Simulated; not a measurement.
# N8, Hartree-Fock: a self-consistent calculation at fixed positions

Program: an electronic-structure code (development build), plane waves with its own PAW datasets. The cell is strained, with displaced atoms. It was generated, and needn't be a real material.

## Input

Lengths are in Å, energies in eV and positions fractional. Keys for the starting density, mixing and convergence are left out.

```yaml
crystal:
  lattice:
    - [5.79356669, -0.03838, 0.10648455]
    - [-0.03838, 5.85629405, 0.08025878]
    - [0.10648455, 0.08025878, 5.71309856]
  atoms:
    - { symbol: "N", position: [0.06201285, 0.05329513, 0.05891205] }
    - { symbol: "N", position: [0.46438167, 0.93547498, 0.54256037] }
    - { symbol: "N", position: [0.54501221, 0.44018517, 0.94422699] }
    - { symbol: "N", position: [0.95236314, 0.56722236, 0.44351521] }
    - { symbol: "N", position: [0.95322766, 0.9532078, 0.95133367] }
    - { symbol: "N", position: [0.5412498, 0.05865364, 0.46091373] }
    - { symbol: "N", position: [0.45260954, 0.56402502, 0.03300314] }
    - { symbol: "N", position: [0.04470136, 0.47617092, 0.56660532] }
kpoints:
  mp_grid: { grid: [2, 2, 2], shift: [0, 0, 0] }
magnetization:
  spin_polarized: false
scf:
  occupations: { method: fermi_dirac }
hamiltonian:
  pseudopotentials: { kind: paw }
  xc: hf
basis:
  ecutwfc: 420
```

## Result

The hybrid ran on the mesh above. Its free energy and density were then corrected to a 3×3×3 mesh, by adding the change that a PBE run showed between the two meshes.

- Free energy: -3019.2506 eV per cell, -377.4063 eV per atom (its zero depends on the PAW datasets)
- Valence electrons: 40
- k-points at the start of the run: 8
- Spin: not polarised

Electrons near each atom are the smooth valence density's integral over a sphere (radii in Å: N 1.02). The spheres may overlap, only waves up to 11 Å⁻¹ are summed, and the values aren't ionic charges.

| Atom | Electrons |
|---|---|
| N 1 | 5.62 |
| N 2 | 6.18 |
| N 3 | 5.77 |
| N 4 | 5.77 |
| N 5 | 5.62 |
| N 6 | 6.17 |
| N 7 | 5.77 |
| N 8 | 5.77 |

Long-wave Fourier components of the smooth valence density, as its integral over the cell times exp(-iG·r), in electrons:

| h k l | d, Å | Re | Im |
|---|---|---|---|
| 0 1 0 | 5.854 | 0.00 | 1.24 |
| 1 0 0 | 5.790 | -0.32 | -0.23 |
| 0 0 1 | 5.708 | 0.06 | 0.69 |
| 1 -1 0 | 4.146 | -0.44 | -0.76 |
| 0 1 1 | 4.146 | -0.06 | -2.06 |
| 1 0 1 | 4.143 | 0.05 | -1.20 |
| 1 1 0 | 4.088 | -0.14 | 0.53 |
| 0 1 -1 | 4.031 | -0.13 | -0.05 |
| 1 0 -1 | 3.991 | 0.36 | -0.07 |
| 1 1 1 | 3.399 | 23.4 | -1.04 |
| 1 -1 1 | 3.365 | 23.4 | 0.34 |
| 1 -1 -1 | 3.344 | 24.5 | 0.88 |
| 1 1 -1 | 3.254 | 23.9 | -1.32 |
| 0 2 0 | 2.927 | 19.0 | -1.59 |

This state isn't known to be the ground state.
